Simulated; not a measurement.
# Rh6C4Mg, r2SCAN: a self-consistent calculation at fixed positions

Program: an electronic-structure code (development build), plane waves with its own PAW datasets. The cell is a known structure type with other elements put in, then strained and with its atoms displaced. It was generated, and needn't be a real material.

## Input

Lengths are in Å, energies in eV and positions fractional. Keys for the starting density, mixing and convergence are left out.

```yaml
crystal:
  lattice:
    - [3.300374, 5.52086, 0.224034]
    - [-3.026796, 5.36291, 0.136518]
    - [0.043814, 0.104216, 3.139178]
  atoms:
    - { symbol: Rh, position: [0.202023, 0.627157, 0.508144] }
    - { symbol: Rh, position: [0.631345, 0.195085, 0.509621] }
    - { symbol: Rh, position: [0.203063, 0.19758, 0.470639] }
    - { symbol: Rh, position: [0.542633, 0.939378, 0.986503] }
    - { symbol: Rh, position: [0.926144, 0.528825, 0.977513] }
    - { symbol: Rh, position: [0.54586, 0.518694, 0.009406] }
    - { symbol: C, position: [0.320779, 0.351063, 0.984316] }
    - { symbol: Mg, position: [0.977333, 0.005903, 0.011934] }
    - { symbol: C, position: [0.799171, 0.373319, 0.516163] }
    - { symbol: C, position: [0.365384, 0.803743, 0.502236] }
    - { symbol: C, position: [0.802406, 0.810821, 0.496423] }
kpoints:
  mp_grid: { grid: [3, 4, 6], shift: [0.5, 0.0, 0.0] }
magnetization:
  spin_polarized: false
scf:
  occupations: { method: fermi_dirac, width: 0.0621 }
  lower_state_search: "off"
hamiltonian:
  pseudopotentials: { kind: paw }
  xc: r2scan
basis:
  ecutwfc: 500
```

## Result

- Free energy: -41415.7939 eV per cell, -3765.0722 eV per atom (its zero depends on the PAW datasets)
- Energy extrapolated to zero smearing: -41415.7632 eV per cell
- Valence electrons: 128
- k-points at the start of the run: 38
- Spin: not polarised

Electrons near each atom are the smooth valence density's integral over a sphere (radii in Å: Rh 1.40, C 1.06, Mg 1.40). The spheres may overlap, only waves up to 11 Å⁻¹ are summed, and the values aren't ionic charges.

| Atom | Electrons |
|---|---|
| Rh 1 | 17.31 |
| Rh 2 | 17.52 |
| Rh 3 | 17.09 |
| Rh 4 | 17.11 |
| Rh 5 | 17.09 |
| Rh 6 | 17.36 |
| C 7 | 3.98 |
| Mg 8 | 9.50 |
| C 9 | 4.04 |
| C 10 | 3.97 |
| C 11 | 3.90 |

Long-wave Fourier components of the smooth valence density, as its integral over the cell times exp(-iG·r), in electrons:

| h k l | d, Å | Re | Im |
|---|---|---|---|
| 1 0 0 | 5.581 | -9.33 | -0.51 |
| 1 1 0 | 5.428 | -5.43 | 5.89 |
| 0 1 0 | 5.349 | -8.96 | -6.41 |
| 2 1 0 | 3.208 | -7.20 | 1.17 |
| 1 -1 0 | 3.160 | -8.39 | 0.19 |
| 0 0 1 | 3.133 | 2.40 | 0.96 |
| 1 2 0 | 3.076 | -9.36 | 3.46 |
| 1 0 1 | 2.800 | -5.85 | 18.0 |
| 1 1 1 | 2.794 | -8.07 | -16.1 |
| 2 0 0 | 2.791 | 7.08 | -15.7 |
| 0 1 1 | 2.716 | -6.03 | 12.0 |
| 2 2 0 | 2.714 | 20.3 | 20.3 |
| 0 1 -1 | 2.691 | -2.53 | 15.0 |
| 0 2 0 | 2.675 | 13.0 | -14.7 |

This state isn't known to be the ground state.
